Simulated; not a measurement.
# AlB2Mg2ZnPr, r2SCAN: a self-consistent calculation at fixed positions

Program: an electronic-structure code (development build), plane waves with its own PAW datasets. The cell is a stack of two films. It was generated, and needn't be a real material.

## Input

Lengths are in Å, energies in eV and positions fractional. Keys for the starting density, mixing and convergence are left out.

```yaml
crystal:
  lattice:
    - [3.307001, -0.069192, 0.033604]
    - [0.068673, -3.243768, 0.01648]
    - [0.100178, -0.0495, 9.89713]
  atoms:
    - { symbol: Al, position: [0.453659, 0.867008, 0.069997] }
    - { symbol: B, position: [0.950035, 0.855942, 0.335348] }
    - { symbol: B, position: [0.432019, 0.900283, 0.286159] }
    - { symbol: Mg, position: [0.915537, 0.404161, 0.205804] }
    - { symbol: Mg, position: [0.43622, 0.393834, 0.418435] }
    - { symbol: Zn, position: [0.74839, 0.059828, 0.640887] }
    - { symbol: Pr, position: [0.231602, 0.539947, 0.84598], spin: 2.0 }
kpoints:
  mp_grid: { grid: [5, 6, 2], shift: [0.5, 0.0, 0.5] }
magnetization:
  spin_polarized: true
scf:
  occupations: { method: gaussian, width: 0.0378 }
hamiltonian:
  pseudopotentials: { kind: paw }
  xc: r2scan
basis:
  ecutwfc: 500
```

## Result

- Free energy: -14977.6164 eV per cell, -2139.6595 eV per atom (its zero depends on the PAW datasets)
- Energy extrapolated to zero smearing: -14977.6157 eV per cell
- Valence electrons: 54
- k-points at the start of the run: 30
- Spin: collinear
- Total spin moment of the cell: about 2.9 μB

Electrons near each atom are the smooth valence density's integral over a sphere (radii in Å: Al 1.40, B 1.15, Mg 1.40, Zn 1.40, Pr 1.40). The spheres may overlap, only waves up to 11 Å⁻¹ are summed, and the values aren't ionic charges. The spin moments are the program's own, from other spheres that don't overlap.

| Atom | Electrons | Spin moment, μB |
|---|---|---|
| Al 1 | 2.43 | 0.01 |
| B 2 | 3.21 | 0.02 |
| B 3 | 3.39 | -0.01 |
| Mg 4 | 9.81 | 0.00 |
| Mg 5 | 9.53 | 0.00 |
| Zn 6 | 11.19 | 0.01 |
| Pr 7 | 10.68 | 2.22 |

Long-wave Fourier components of the smooth valence density, as its integral over the cell times exp(-iG·r), in electrons:

| h k l | d, Å | Re | Im |
|---|---|---|---|
| 0 0 1 | 9.895 | -5.97 | -1.43 |
| 0 0 2 | 4.948 | -10.3 | 3.03 |
| 1 0 0 | 3.304 | -0.48 | 3.01 |
| 0 0 3 | 3.298 | -1.01 | 3.78 |
| 0 1 0 | 3.241 | -6.93 | -7.65 |
| 1 0 1 | 3.153 | 6.96 | -7.58 |
| 1 0 -1 | 3.115 | 6.98 | -3.74 |
| 0 1 1 | 3.089 | -8.11 | 13.1 |
| 0 1 -1 | 3.072 | -2.50 | -2.77 |
| 1 0 2 | 2.773 | 8.29 | -11.1 |
| 0 1 2 | 2.723 | -2.39 | -11.9 |
| 1 0 -2 | 2.723 | -24.2 | 3.10 |
| 0 1 -2 | 2.700 | 4.40 | 12.5 |
| 0 0 4 | 2.474 | -9.90 | 9.94 |

A later search on this cell and these settings reached a state 7.4 meV per atom lower, so the state above isn't the ground state. An open f shell has many self-consistent states, and a run often ends in a higher one.
